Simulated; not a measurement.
# Re4N8, a composed functional: a self-consistent calculation at fixed positions

Program: an electronic-structure code (development build), plane waves with its own PAW datasets. The cell matches entry 1552076 of the Crystallography Open Database, at 0.998 times its volume per atom.

## Input

Lengths are in Å, energies in eV and positions fractional. Keys for the starting density, mixing and convergence are left out.

```yaml
crystal:
  lattice:
    - [3.623273, 0.0, 0.0]
    - [0.0, 6.403241, 0.0]
    - [-1.810777, 0.0, 4.601639]
  atoms:
    - { symbol: Re, position: [0.3549, 0.34041, 0.19965] }
    - { symbol: Re, position: [0.6451, 0.84041, 0.30035] }
    - { symbol: Re, position: [0.6451, 0.65959, 0.80035] }
    - { symbol: Re, position: [0.3549, 0.15959, 0.69965] }
    - { symbol: "N", position: [0.194, 0.038, 0.0311] }
    - { symbol: "N", position: [0.806, 0.538, 0.4689] }
    - { symbol: "N", position: [0.806, 0.962, 0.9689] }
    - { symbol: "N", position: [0.194, 0.462, 0.5311] }
    - { symbol: "N", position: [0.259, 0.6381, 0.024] }
    - { symbol: "N", position: [0.741, 0.1381, 0.476] }
    - { symbol: "N", position: [0.741, 0.3619, 0.976] }
    - { symbol: "N", position: [0.259, 0.8619, 0.524] }
kpoints:
  mp_grid: { grid: [5, 3, 4], shift: [0.0, 0.0, 0.0] }
magnetization:
  spin_polarized: false
scf:
  occupations: { method: tetrahedron }
  lower_state_search: "off"
hamiltonian:
  pseudopotentials: { kind: paw }
  xc: { exchange: r2scan, correlation: pbe }
basis:
  ecutwfc: 500
```

## Result

- Free energy: -46594.4122 eV per cell, -3882.8677 eV per atom (its zero depends on the PAW datasets)
- Valence electrons: 100
- k-points at the start of the run: 22
- Spin: not polarised

Electrons near each atom are the smooth valence density's integral over a sphere (radii in Å: Re 1.40, N 1.02). The spheres may overlap, only waves up to 11 Å⁻¹ are summed, and the values aren't ionic charges.

| Atom | Electrons |
|---|---|
| Re 1 | 14.32 |
| Re 2 | 14.32 |
| Re 3 | 14.32 |
| Re 4 | 14.32 |
| N 5 | 5.33 |
| N 6 | 5.33 |
| N 7 | 5.33 |
| N 8 | 5.33 |
| N 9 | 5.16 |
| N 10 | 5.16 |
| N 11 | 5.16 |
| N 12 | 5.16 |

Long-wave Fourier components of the smooth valence density, as its integral over the cell times exp(-iG·r), in electrons:

| h k l | d, Å | Re | Im |
|---|---|---|---|
| 0 1 1 | 3.737 | -2.04 | 0.00 |
| 0 1 -1 | 3.737 | -2.04 | 0.00 |
| 1 0 0 | 3.372 | -18.3 | 0.00 |
| 0 2 0 | 3.202 | -4.74 | 0.00 |
| 1 1 0 | 2.983 | -14.3 | 0.00 |
| 1 -1 0 | 2.983 | 14.3 | 0.00 |
| 1 1 -1 | 2.983 | -3.97 | 0.00 |
| 1 -1 -1 | 2.983 | -3.97 | 0.00 |
| 0 2 1 | 2.628 | 21.2 | 0.00 |
| 0 2 -1 | 2.628 | -21.2 | 0.00 |
| 1 0 -2 | 2.341 | 32.1 | 0.00 |
| 1 2 0 | 2.322 | 9.05 | 0.00 |
| 1 -2 0 | 2.322 | 9.05 | 0.00 |
| 1 2 -1 | 2.321 | 3.32 | 0.00 |

This state isn't known to be the ground state.
